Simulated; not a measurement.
# IrLa2In8, PBE: a self-consistent calculation at fixed positions

Program: an electronic-structure code (development build), plane waves with its own PAW datasets. The cell matches entry 4000240 of the Crystallography Open Database, at 1.034 times its volume per atom.

## Input

Lengths are in Å, energies in eV and positions fractional. Keys for the starting density, mixing and convergence are left out.

```yaml
crystal:
  lattice:
    - [4.758719, 0.0, 0.0]
    - [0.0, 4.758719, 0.0]
    - [0.0, 0.0, 12.449924]
  atoms:
    - { symbol: Ir, position: [0.0, 0.0, 0.5] }
    - { symbol: La, position: [0.0, 0.0, 0.80526] }
    - { symbol: La, position: [0.0, 0.0, 0.19474] }
    - { symbol: In, position: [0.5, 0.0, 0.0] }
    - { symbol: In, position: [0.0, 0.5, 0.0] }
    - { symbol: In, position: [0.0, 0.5, 0.61836] }
    - { symbol: In, position: [0.5, 0.0, 0.61836] }
    - { symbol: In, position: [0.0, 0.5, 0.38164] }
    - { symbol: In, position: [0.5, 0.0, 0.38164] }
    - { symbol: In, position: [0.5, 0.5, 0.80366] }
    - { symbol: In, position: [0.5, 0.5, 0.19634] }
kpoints:
  mp_grid: { grid: [4, 4, 2], shift: [0.0, 0.0, 0.5] }
magnetization:
  spin_polarized: false
scf:
  occupations: { method: fermi_dirac }
  lower_state_search: "off"
hamiltonian:
  pseudopotentials: { kind: paw }
  xc: pbe
basis:
  ecutwfc: 420
```

## Result

- Free energy: -69223.1334 eV per cell, -6293.0121 eV per atom (its zero depends on the PAW datasets)
- Energy extrapolated to zero smearing: -69223.0445 eV per cell
- Valence electrons: 143
- k-points at the start of the run: 6
- Spin: not polarised

Electrons near each atom are the smooth valence density's integral over a sphere (radii in Å: Ir 1.40, La 1.40, In 1.40). The spheres may overlap, only waves up to 11 Å⁻¹ are summed, and the values aren't ionic charges.

| Atom | Electrons |
|---|---|
| Ir 1 | 15.93 |
| La 2 | 8.26 |
| La 3 | 8.26 |
| In 4 | 11.43 |
| In 5 | 11.43 |
| In 6 | 11.50 |
| In 7 | 11.50 |
| In 8 | 11.50 |
| In 9 | 11.50 |
| In 10 | 11.45 |
| In 11 | 11.45 |

Long-wave Fourier components of the smooth valence density, as its integral over the cell times exp(-iG·r), in electrons:

| h k l | d, Å | Re | Im |
|---|---|---|---|
| 0 0 1 | 12.450 | -13.0 | 0.00 |
| 0 0 2 | 6.225 | 10.6 | 0.00 |
| 0 1 0 | 4.759 | 7.46 | 0.00 |
| 1 0 0 | 4.759 | 7.46 | 0.00 |
| 0 1 1 | 4.445 | -15.4 | 0.00 |
| 0 1 -1 | 4.445 | -15.4 | 0.00 |
| 1 0 1 | 4.445 | -15.4 | 0.00 |
| 1 0 -1 | 4.445 | -15.4 | 0.00 |
| 0 0 3 | 4.150 | 2.71 | 0.00 |
| 0 1 2 | 3.781 | 17.7 | 0.00 |
| 0 1 -2 | 3.781 | 17.7 | 0.00 |
| 1 0 2 | 3.781 | 17.7 | 0.00 |
| 1 0 -2 | 3.781 | 17.7 | 0.00 |
| 1 1 0 | 3.365 | -12.7 | 0.00 |

This state isn't known to be the ground state.
